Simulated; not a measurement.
# FFe, r2SCAN: a self-consistent calculation at fixed positions

Program: an electronic-structure code (development build), plane waves with its own PAW datasets. The cell is a known structure type with other elements put in, then strained and with its atoms displaced. It was generated, and needn't be a real material.

## Input

Lengths are in Å, energies in eV and positions fractional. Keys for the starting density, mixing and convergence are left out.

```yaml
crystal:
  lattice:
    - [0.001568, 2.084465, 2.083606]
    - [2.083957, 0.055876, 2.029298]
    - [2.149874, 2.096074, -0.010041]
  atoms:
    - { symbol: F, position: [0.973251, 0.009205, 0.075537], spin: 0.0 }
    - { symbol: Fe, position: [0.494476, 0.441757, 0.527213], spin: 4.0 }
kpoints:
  mp_grid: { grid: [7, 8, 7], shift: [0.0, 0.5, 0.0] }
magnetization:
  spin_polarized: true
scf:
  occupations: { method: fermi_dirac }
hamiltonian:
  pseudopotentials: { kind: paw }
  xc: r2scan
basis:
  ecutwfc: 500
```

## Result

- Free energy: -5293.3363 eV per cell, -2646.6682 eV per atom (its zero depends on the PAW datasets)
- Energy extrapolated to zero smearing: -5293.3096 eV per cell
- Valence electrons: 23
- k-points at the start of the run: 196
- Spin: collinear
- Total spin moment of the cell: about 3.2 μB

Electrons near each atom are the smooth valence density's integral over a sphere (radii in Å: F 0.96, Fe 1.40). The spheres may overlap, only waves up to 11 Å⁻¹ are summed, and the values aren't ionic charges. The spin moments are the program's own, from other spheres that don't overlap.

| Atom | Electrons | Spin moment, μB |
|---|---|---|
| F 1 | 6.90 | 0.11 |
| Fe 2 | 16.05 | 2.77 |

Long-wave Fourier components of the smooth valence density, as its integral over the cell times exp(-iG·r), in electrons:

| h k l | d, Å | Re | Im |
|---|---|---|---|
| 0 0 1 | 2.433 | -5.73 | -0.46 |
| 1 1 1 | 2.419 | -5.33 | -3.98 |
| 1 0 0 | 2.417 | -5.38 | 0.45 |
| 0 1 0 | 2.334 | -4.50 | -3.76 |
| 0 1 1 | 2.115 | 12.5 | -0.37 |
| 1 0 1 | 2.061 | 12.6 | -2.42 |
| 1 1 0 | 2.060 | 12.2 | 3.88 |
| 1 1 2 | 1.501 | 7.88 | -1.66 |
| 1 0 -1 | 1.499 | 8.15 | 2.88 |
| 2 1 1 | 1.474 | 8.28 | 1.03 |
| 1 2 1 | 1.453 | 7.09 | 2.18 |
| 1 -1 0 | 1.452 | 7.96 | -1.31 |
| 0 1 -1 | 1.441 | 7.22 | 3.94 |
| 0 1 2 | 1.289 | -3.61 | -1.79 |

This state isn't known to be the ground state.
